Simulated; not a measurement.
# F6TaPb, Hartree-Fock: a self-consistent calculation at fixed positions

Program: an electronic-structure code (development build), plane waves with its own PAW datasets. The cell is a known structure type with other elements put in, at an estimated volume. It was generated, and needn't be a real material.

## Input

Lengths are in Å, energies in eV and positions fractional. Keys for the starting density, mixing and convergence are left out.

```yaml
crystal:
  lattice:
    - [4.74069, 0.0, 0.0]
    - [-0.56378, 4.707048, 0.0]
    - [-0.56378, -0.635338, 4.663973]
  atoms:
    - { symbol: F, position: [0.272, 0.272, 0.861] }
    - { symbol: F, position: [0.861, 0.272, 0.272] }
    - { symbol: F, position: [0.272, 0.861, 0.272] }
    - { symbol: F, position: [0.728, 0.728, 0.139] }
    - { symbol: F, position: [0.728, 0.139, 0.728] }
    - { symbol: F, position: [0.139, 0.728, 0.728] }
    - { symbol: Ta, position: [0.5, 0.5, 0.5] }
    - { symbol: Pb, position: [0.0, 0.0, 0.0] }
kpoints:
  mp_grid: { grid: [2, 2, 2], shift: [0, 0, 0] }
magnetization:
  spin_polarized: false
scf:
  occupations: { method: fermi_dirac, width: 0.0689 }
hamiltonian:
  pseudopotentials: { kind: paw }
  xc: hf
basis:
  ecutwfc: 420
```

## Result

The hybrid ran on the mesh above. Its free energy and density were then corrected to a 4×4×4 mesh, by adding the change that a PBE run showed between the two meshes.

- Free energy: -26367.3214 eV per cell, -3295.9152 eV per atom (its zero depends on the PAW datasets)
- Valence electrons: 69
- k-points at the start of the run: 4
- Spin: not polarised

Electrons near each atom are the smooth valence density's integral over a sphere (radii in Å: F 0.96, Ta 1.40, Pb 1.40). The spheres may overlap, only waves up to 11 Å⁻¹ are summed, and the values aren't ionic charges.

| Atom | Electrons |
|---|---|
| F 1 | 6.90 |
| F 2 | 6.90 |
| F 3 | 6.90 |
| F 4 | 6.90 |
| F 5 | 6.90 |
| F 6 | 6.90 |
| Ta 7 | 10.46 |
| Pb 8 | 12.80 |

Long-wave Fourier components of the smooth valence density, as its integral over the cell times exp(-iG·r), in electrons:

| h k l | d, Å | Re | Im |
|---|---|---|---|
| 1 0 0 | 4.664 | 5.66 | 0.00 |
| 0 1 0 | 4.664 | 5.66 | 0.00 |
| 0 0 1 | 4.664 | 5.66 | 0.00 |
| 1 -1 0 | 3.546 | 7.87 | 0.00 |
| 0 1 -1 | 3.546 | 7.87 | 0.00 |
| 1 0 -1 | 3.546 | 7.87 | 0.00 |
| 0 1 1 | 3.096 | 18.1 | 0.00 |
| 1 0 1 | 3.096 | 18.1 | 0.00 |
| 1 1 0 | 3.096 | 18.1 | 0.00 |
| 1 1 -1 | 2.823 | 10.2 | 0.00 |
| 1 -1 1 | 2.823 | 10.2 | 0.00 |
| 1 -1 -1 | 2.823 | 10.2 | 0.00 |
| 1 1 1 | 2.389 | -22.0 | 0.00 |
| 2 0 0 | 2.332 | -9.68 | 0.00 |

This state isn't known to be the ground state.
